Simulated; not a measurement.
# B4Co4Nd2, a composed functional: a self-consistent calculation at fixed positions

Program: an electronic-structure code (development build), plane waves with its own PAW datasets. The cell is disordered. It was generated, and needn't be a real material.

## Input

Lengths are in Å, energies in eV and positions fractional. Keys for the starting density, mixing and convergence are left out.

```yaml
crystal:
  lattice:
    - [6.044753, 0.137545, -0.764679]
    - [-1.620618, 4.584234, 0.354429]
    - [1.001008, -0.844359, 5.389137]
  atoms:
    - { symbol: B, position: [0.000496, 0.307801, 0.701413] }
    - { symbol: B, position: [0.807799, 0.34678, 0.965573] }
    - { symbol: B, position: [0.732631, 0.965901, 0.786299] }
    - { symbol: B, position: [0.212048, 0.187649, 0.859713] }
    - { symbol: Co, position: [0.418704, 0.958517, 0.995895] }
    - { symbol: Co, position: [0.99417, 0.810263, 0.019599] }
    - { symbol: Co, position: [0.927793, 0.915485, 0.452295] }
    - { symbol: Co, position: [0.524837, 0.520953, 0.989065] }
    - { symbol: Nd, position: [0.673091, 0.308055, 0.416489] }
    - { symbol: Nd, position: [0.285875, 0.654677, 0.429176] }
kpoints:
  mp_grid: { grid: [3, 4, 4], shift: [0.0, 0.5, 0.5] }
magnetization:
  spin_polarized: false
scf:
  occupations: { method: fermi_dirac }
  lower_state_search: "off"
hamiltonian:
  pseudopotentials: { kind: paw }
  xc: { exchange: { b88: 0.44, rpw86: 0.56 }, correlation: pbe }
basis:
  ecutwfc: 420
```

## Result

- Free energy: -35953.7797 eV per cell, -3595.3780 eV per atom (its zero depends on the PAW datasets)
- Energy extrapolated to zero smearing: -35953.1620 eV per cell
- Valence electrons: 108
- k-points at the start of the run: 24
- Spin: not polarised

Electrons near each atom are the smooth valence density's integral over a sphere (radii in Å: B 1.15, Co 1.39, Nd 1.40). The spheres may overlap, only waves up to 11 Å⁻¹ are summed, and the values aren't ionic charges.

| Atom | Electrons |
|---|---|
| B 1 | 2.89 |
| B 2 | 2.79 |
| B 3 | 2.66 |
| B 4 | 2.62 |
| Co 5 | 16.75 |
| Co 6 | 16.56 |
| Co 7 | 16.66 |
| Co 8 | 16.67 |
| Nd 9 | 11.63 |
| Nd 10 | 11.57 |

Long-wave Fourier components of the smooth valence density, as its integral over the cell times exp(-iG·r), in electrons:

| h k l | d, Å | Re | Im |
|---|---|---|---|
| 1 0 0 | 5.779 | -3.35 | 3.57 |
| 0 0 1 | 5.497 | 16.0 | -8.14 |
| 0 1 0 | 4.588 | 9.78 | 20.7 |
| 1 -1 0 | 4.312 | 7.82 | -15.4 |
| 1 0 1 | 4.007 | -17.7 | -10.0 |
| 1 0 -1 | 3.958 | -20.4 | -6.50 |
| 0 1 -1 | 3.755 | -5.27 | 9.98 |
| 1 -1 1 | 3.617 | -3.26 | -14.6 |
| 0 1 1 | 3.328 | 4.63 | 9.43 |
| 1 -1 -1 | 3.205 | 5.99 | -16.1 |
| 1 1 0 | 3.145 | 26.5 | 11.5 |
| 2 0 0 | 2.889 | 26.9 | 14.9 |
| 2 -1 0 | 2.887 | 23.3 | 4.44 |
| 1 1 -1 | 2.825 | -16.4 | -4.80 |

This state isn't known to be the ground state.
